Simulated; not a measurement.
# As2Se4Sn, PBE: a self-consistent calculation at fixed positions

Program: an electronic-structure code (development build), plane waves with its own PAW datasets. The cell is a known structure type with other elements put in, then strained and with its atoms displaced. It was generated, and needn't be a real material.

## Input

Lengths are in Å, energies in eV and positions fractional. Keys for the starting density, mixing and convergence are left out.

```yaml
crystal:
  lattice:
    - [3.996417, 0.041389, -0.024201]
    - [-1.962364, 3.430987, 0.032388]
    - [-2.064309, 1.205416, 12.672086]
  atoms:
    - { symbol: As, position: [0.453336, 0.649689, 0.295568] }
    - { symbol: As, position: [0.611135, 0.45123, 0.718991] }
    - { symbol: Se, position: [0.121348, 0.821738, 0.425444] }
    - { symbol: Se, position: [0.847441, 0.148746, 0.55237] }
    - { symbol: Sn, position: [0.001313, 0.980772, 0.000417] }
    - { symbol: Se, position: [0.278551, 0.693501, 0.847754] }
    - { symbol: Se, position: [0.737825, 0.270646, 0.14226] }
kpoints:
  mp_grid: { grid: [5, 5, 2], shift: [0.5, 0.5, 0.5] }
magnetization:
  spin_polarized: false
scf:
  occupations: { method: fermi_dirac }
  lower_state_search: "off"
hamiltonian:
  pseudopotentials: { kind: paw }
  xc: pbe
basis:
  ecutwfc: 420
```

## Result

- Free energy: -37612.5080 eV per cell, -5373.2154 eV per atom (its zero depends on the PAW datasets)
- Energy extrapolated to zero smearing: -37612.4851 eV per cell
- Valence electrons: 108
- k-points at the start of the run: 25
- Spin: not polarised

Electrons near each atom are the smooth valence density's integral over a sphere (radii in Å: As 1.40, Se 1.40, Sn 1.40). The spheres may overlap, only waves up to 11 Å⁻¹ are summed, and the values aren't ionic charges.

| Atom | Electrons |
|---|---|
| As 1 | 13.65 |
| As 2 | 13.54 |
| Se 3 | 14.79 |
| Se 4 | 14.75 |
| Sn 5 | 12.05 |
| Se 6 | 14.89 |
| Se 7 | 14.89 |

Long-wave Fourier components of the smooth valence density, as its integral over the cell times exp(-iG·r), in electrons:

| h k l | d, Å | Re | Im |
|---|---|---|---|
| 0 0 1 | 12.652 | -3.41 | -1.13 |
| 0 0 2 | 6.326 | 0.34 | 4.32 |
| 0 0 3 | 4.217 | -7.44 | -6.34 |
| 1 0 0 | 3.473 | 2.63 | 5.40 |
| 1 0 -1 | 3.435 | -4.21 | -0.84 |
| 0 1 0 | 3.433 | -1.21 | 6.91 |
| 1 -1 -1 | 3.418 | -2.81 | -4.21 |
| 0 1 1 | 3.402 | -0.52 | -8.27 |
| 1 -1 0 | 3.363 | -10.5 | 3.45 |
| 1 0 1 | 3.270 | -0.19 | -2.50 |
| 1 -1 -2 | 3.240 | 2.37 | -1.35 |
| 0 1 -1 | 3.231 | -2.99 | 3.85 |
| 1 0 -2 | 3.176 | -2.56 | 1.17 |
| 0 0 4 | 3.163 | 0.47 | -4.84 |

This state isn't known to be the ground state.
